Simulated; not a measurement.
# Ta2Si2Ho2, a composed functional: a self-consistent calculation at fixed positions

Program: an electronic-structure code (development build), plane waves with its own PAW datasets. The cell is a known structure type with other elements put in, at an estimated volume. It was generated, and needn't be a real material.

## Input

Lengths are in Å, energies in eV and positions fractional. Keys for the starting density, mixing and convergence are left out.

```yaml
crystal:
  lattice:
    - [4.228762, 0.0, 0.0]
    - [-2.114381, 3.662218, 0.0]
    - [0.0, 0.0, 7.51814]
  atoms:
    - { symbol: Ta, position: [0.3333, 0.6667, 0.25] }
    - { symbol: Ta, position: [0.6666, 0.3333, 0.75] }
    - { symbol: Si, position: [0.3333, 0.6667, 0.75] }
    - { symbol: Si, position: [0.6666, 0.3333, 0.25] }
    - { symbol: Ho, position: [0.0, 0.0, 0.0] }
    - { symbol: Ho, position: [0.0, 0.0, 0.5] }
kpoints:
  mp_grid: { grid: [5, 5, 3], shift: [0.0, 0.0, 0.5] }
magnetization:
  spin_polarized: false
scf:
  occupations: { method: fermi_dirac, width: 0.0673 }
  lower_state_search: "off"
hamiltonian:
  pseudopotentials: { kind: paw }
  xc: { exchange: { slater: 0.78, b88: 0.22 }, correlation: pbesol }
basis:
  ecutwfc: 420
```

## Result

- Free energy: -42810.9101 eV per cell, -7135.1517 eV per atom (its zero depends on the PAW datasets)
- Energy extrapolated to zero smearing: -42810.5818 eV per cell
- Valence electrons: 76
- k-points at the start of the run: 18
- Spin: not polarised

Electrons near each atom are the smooth valence density's integral over a sphere (radii in Å: Ta 1.40, Si 1.40, Ho 1.40). The spheres may overlap, only waves up to 11 Å⁻¹ are summed, and the values aren't ionic charges.

| Atom | Electrons |
|---|---|
| Ta 1 | 11.47 |
| Ta 2 | 11.47 |
| Si 3 | 3.77 |
| Si 4 | 3.77 |
| Ho 5 | 19.13 |
| Ho 6 | 19.13 |

Long-wave Fourier components of the smooth valence density, as its integral over the cell times exp(-iG·r), in electrons:

| h k l | d, Å | Re | Im |
|---|---|---|---|
| 0 0 2 | 3.759 | 10.8 | 0.00 |
| 0 1 0 | 3.662 | 20.9 | 0.00 |
| 1 0 0 | 3.662 | 20.9 | 0.00 |
| 1 -1 0 | 3.662 | 20.9 | 0.00 |
| 0 1 1 | 3.292 | 10.2 | 0.00 |
| 0 1 -1 | 3.292 | -10.2 | 0.00 |
| 1 0 1 | 3.292 | -10.2 | 0.00 |
| 1 0 -1 | 3.292 | 10.2 | 0.00 |
| 1 -1 1 | 3.292 | 10.2 | 0.00 |
| 1 -1 -1 | 3.292 | -10.2 | 0.00 |
| 0 1 2 | 2.623 | 30.7 | 0.00 |
| 0 1 -2 | 2.623 | 30.7 | 0.00 |
| 1 0 2 | 2.623 | 30.7 | 0.00 |
| 1 0 -2 | 2.623 | 30.7 | 0.00 |

This state isn't known to be the ground state.
